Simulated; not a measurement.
# Pd4P3S4, r2SCAN: a self-consistent calculation at fixed positions

Program: an electronic-structure code (development build), plane waves with its own PAW datasets. The cell is a crystal's, with a point defect. It was generated, and needn't be a real material.

## Input

Lengths are in Å, energies in eV and positions fractional. Keys for the starting density, mixing and convergence are left out.

```yaml
crystal:
  lattice:
    - [5.625489, 0.000404, -0.005913]
    - [0.000404, 5.651914, -0.008313]
    - [-0.005913, -0.008313, 5.65521]
  atoms:
    - { symbol: Pd, position: [0.971281, 0.037394, 0.022013] }
    - { symbol: Pd, position: [0.520679, 0.988797, 0.478113] }
    - { symbol: Pd, position: [0.52414, 0.496937, 0.991004] }
    - { symbol: Pd, position: [0.990281, 0.506696, 0.492526] }
    - { symbol: P, position: [0.625738, 0.611646, 0.599468] }
    - { symbol: P, position: [0.09567, 0.859466, 0.35687] }
    - { symbol: P, position: [0.363693, 0.111527, 0.892039] }
    - { symbol: S, position: [0.378042, 0.361959, 0.41122] }
    - { symbol: S, position: [0.107371, 0.604068, 0.897076] }
    - { symbol: S, position: [0.870331, 0.081519, 0.598504] }
    - { symbol: S, position: [0.612326, 0.863977, 0.133784] }
kpoints:
  mp_grid: { grid: [3, 3, 3], shift: [0.5, 0.0, 0.5] }
magnetization:
  spin_polarized: false
scf:
  occupations: { method: fermi_dirac, width: 0.0234 }
  lower_state_search: "off"
hamiltonian:
  pseudopotentials: { kind: paw }
  xc: r2scan
basis:
  ecutwfc: 500
```

## Result

- Free energy: -33844.5900 eV per cell, -3076.7809 eV per atom (its zero depends on the PAW datasets)
- Energy extrapolated to zero smearing: -33844.5857 eV per cell
- Valence electrons: 111
- k-points at the start of the run: 14
- Spin: not polarised

Electrons near each atom are the smooth valence density's integral over a sphere (radii in Å: Pd 1.40, P 1.39, S 1.32). The spheres may overlap, only waves up to 11 Å⁻¹ are summed, and the values aren't ionic charges.

| Atom | Electrons |
|---|---|
| Pd 1 | 17.56 |
| Pd 2 | 18.06 |
| Pd 3 | 17.49 |
| Pd 4 | 17.71 |
| P 5 | 4.90 |
| P 6 | 4.87 |
| P 7 | 4.47 |
| S 8 | 5.54 |
| S 9 | 5.22 |
| S 10 | 5.64 |
| S 11 | 5.75 |

Long-wave Fourier components of the smooth valence density, as its integral over the cell times exp(-iG·r), in electrons:

| h k l | d, Å | Re | Im |
|---|---|---|---|
| 0 0 1 | 5.655 | -3.20 | -2.97 |
| 0 1 0 | 5.652 | 2.17 | 1.21 |
| 1 0 0 | 5.625 | -1.88 | 6.16 |
| 0 1 -1 | 4.003 | -1.13 | 4.02 |
| 1 0 -1 | 3.993 | -0.73 | -1.85 |
| 0 1 1 | 3.992 | 2.17 | -7.23 |
| 1 1 0 | 3.987 | -1.16 | 3.47 |
| 1 -1 0 | 3.987 | 2.63 | 5.79 |
| 1 0 1 | 3.984 | -1.18 | 0.65 |
| 1 1 -1 | 3.264 | 40.5 | -5.03 |
| 1 -1 1 | 3.259 | 41.7 | 0.90 |
| 1 -1 -1 | 3.258 | 39.2 | 1.99 |
| 1 1 1 | 3.253 | 42.3 | -0.83 |
| 0 0 2 | 2.828 | 45.9 | 3.58 |

This state isn't known to be the ground state.
